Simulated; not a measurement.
# Y4Zn4, a composed functional: a self-consistent calculation at fixed positions

Program: an electronic-structure code (development build), plane waves with its own PAW datasets. The cell is disordered. It was generated, and needn't be a real material.

## Input

Lengths are in Å, energies in eV and positions fractional. Keys for the starting density, mixing and convergence are left out.

```yaml
crystal:
  lattice:
    - [7.080901, 0.943587, -0.484354]
    - [-0.838815, 7.379984, -1.115144]
    - [1.279826, -0.414538, 6.516897]
  atoms:
    - { symbol: "Y", position: [0.306679, 0.383842, 0.237898] }
    - { symbol: "Y", position: [0.815912, 0.528522, 0.681344] }
    - { symbol: "Y", position: [0.260034, 0.753896, 0.909071] }
    - { symbol: "Y", position: [0.488525, 0.112882, 0.626358] }
    - { symbol: Zn, position: [0.987719, 0.837717, 0.394687] }
    - { symbol: Zn, position: [0.632665, 0.723261, 0.199293] }
    - { symbol: Zn, position: [0.845426, 0.163249, 0.24186] }
    - { symbol: Zn, position: [0.004216, 0.130027, 0.790778] }
kpoints:
  mp_grid: { grid: [3, 3, 3], shift: [0.0, 0.5, 0.5] }
magnetization:
  spin_polarized: false
scf:
  occupations: { method: fermi_dirac, width: 0.0138 }
  lower_state_search: "off"
hamiltonian:
  pseudopotentials: { kind: paw }
  xc: { exchange: r2scan, correlation: pbe }
basis:
  ecutwfc: 500
```

## Result

- Free energy: -28729.3137 eV per cell, -3591.1642 eV per atom (its zero depends on the PAW datasets)
- Energy extrapolated to zero smearing: -28729.3096 eV per cell
- Valence electrons: 92
- k-points at the start of the run: 14
- Spin: not polarised

Electrons near each atom are the smooth valence density's integral over a sphere (radii in Å: Y 1.40, Zn 1.40). The spheres may overlap, only waves up to 11 Å⁻¹ are summed, and the values aren't ionic charges.

| Atom | Electrons |
|---|---|
| Y 1 | 8.52 |
| Y 2 | 8.53 |
| Y 3 | 8.54 |
| Y 4 | 8.52 |
| Zn 5 | 10.85 |
| Zn 6 | 10.84 |
| Zn 7 | 10.82 |
| Zn 8 | 10.85 |

Long-wave Fourier components of the smooth valence density, as its integral over the cell times exp(-iG·r), in electrons:

| h k l | d, Å | Re | Im |
|---|---|---|---|
| 0 1 0 | 7.301 | 8.62 | 1.51 |
| 1 0 0 | 7.100 | 11.8 | 7.96 |
| 0 0 1 | 6.428 | -3.68 | -7.08 |
| 0 1 -1 | 5.502 | -10.6 | 0.26 |
| 1 1 0 | 5.242 | 9.98 | -2.43 |
| 1 0 1 | 5.094 | 3.55 | -3.44 |
| 1 -1 0 | 4.950 | 9.52 | 4.88 |
| 1 0 -1 | 4.492 | -11.6 | -11.1 |
| 1 -1 1 | 4.491 | 13.9 | 1.26 |
| 0 1 1 | 4.348 | 3.02 | 5.15 |
| 1 1 -1 | 4.220 | -5.84 | -10.1 |
| 1 1 1 | 3.922 | 20.3 | -13.2 |
| 0 2 0 | 3.650 | -16.7 | -14.0 |
| 2 0 0 | 3.550 | 5.41 | 10.1 |

This state isn't known to be the ground state.
